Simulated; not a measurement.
# F6NaBeTlRh, a composed functional: a self-consistent calculation at fixed positions

Program: an electronic-structure code (development build), plane waves with its own PAW datasets. The cell is a crystal's, with a point defect. It was generated, and needn't be a real material.

## Input

Lengths are in Å, energies in eV and positions fractional. Keys for the starting density, mixing and convergence are left out.

```yaml
crystal:
  lattice:
    - [-0.02686, 4.207858, 4.210651]
    - [4.068229, 0.110293, 4.073498]
    - [4.09941, 4.101886, 0.079112]
  atoms:
    - { symbol: F, position: [0.767928, 0.262304, 0.236072] }
    - { symbol: F, position: [0.255428, 0.754021, 0.217565] }
    - { symbol: F, position: [0.23412, 0.75837, 0.760172] }
    - { symbol: F, position: [0.764191, 0.228109, 0.775936] }
    - { symbol: F, position: [0.211819, 0.270296, 0.774856] }
    - { symbol: F, position: [0.762712, 0.778627, 0.237174] }
    - { symbol: Na, position: [0.506635, 0.512782, 0.479834] }
    - { symbol: Be, position: [0.207747, 0.261664, 0.255513] }
    - { symbol: Tl, position: [0.758279, 0.761605, 0.746589] }
    - { symbol: Rh, position: [0.0231, 0.982587, 0.985597] }
kpoints:
  mp_grid: { grid: [4, 4, 4], shift: [0.0, 0.5, 0.5] }
magnetization:
  spin_polarized: false
scf:
  occupations: { method: fermi_dirac }
  lower_state_search: "off"
hamiltonian:
  pseudopotentials: { kind: paw }
  xc: { exchange: { rpw86: 0.18, b88: 0.82 }, correlation: lyp }
basis:
  ecutwfc: 420
```

## Result

- Free energy: -24354.2416 eV per cell, -2435.4242 eV per atom (its zero depends on the PAW datasets)
- Energy extrapolated to zero smearing: -24354.1956 eV per cell
- Valence electrons: 83
- k-points at the start of the run: 32
- Spin: not polarised

Electrons near each atom are the smooth valence density's integral over a sphere (radii in Å: F 0.96, Na 1.40, Be 1.31, Tl 1.40, Rh 1.40). The spheres may overlap, only waves up to 11 Å⁻¹ are summed, and the values aren't ionic charges.

| Atom | Electrons |
|---|---|
| F 1 | 6.67 |
| F 2 | 6.74 |
| F 3 | 6.76 |
| F 4 | 6.72 |
| F 5 | 6.70 |
| F 6 | 6.73 |
| Na 7 | 8.78 |
| Be 8 | 0.86 |
| Tl 9 | 11.15 |
| Rh 10 | 16.99 |

Long-wave Fourier components of the smooth valence density, as its integral over the cell times exp(-iG·r), in electrons:

| h k l | d, Å | Re | Im |
|---|---|---|---|
| 1 0 0 | 4.837 | 10.3 | 7.46 |
| 1 1 1 | 4.795 | 6.76 | -8.23 |
| 0 0 1 | 4.673 | 10.4 | 9.01 |
| 0 1 0 | 4.626 | 7.61 | 10.8 |
| 1 1 0 | 4.098 | 23.0 | -0.42 |
| 0 1 1 | 4.097 | 22.3 | 2.68 |
| 1 0 1 | 4.095 | 23.1 | 1.14 |
| 2 1 1 | 2.976 | 13.5 | -2.03 |
| 1 0 -1 | 2.918 | 13.1 | -5.84 |
| 1 1 2 | 2.899 | 13.2 | 0.39 |
| 1 -1 0 | 2.894 | 12.4 | 0.98 |
| 1 2 1 | 2.877 | 13.1 | 4.94 |
| 0 1 -1 | 2.823 | 12.9 | -1.73 |
| 2 1 0 | 2.517 | 0.33 | -6.20 |

This state isn't known to be the ground state.
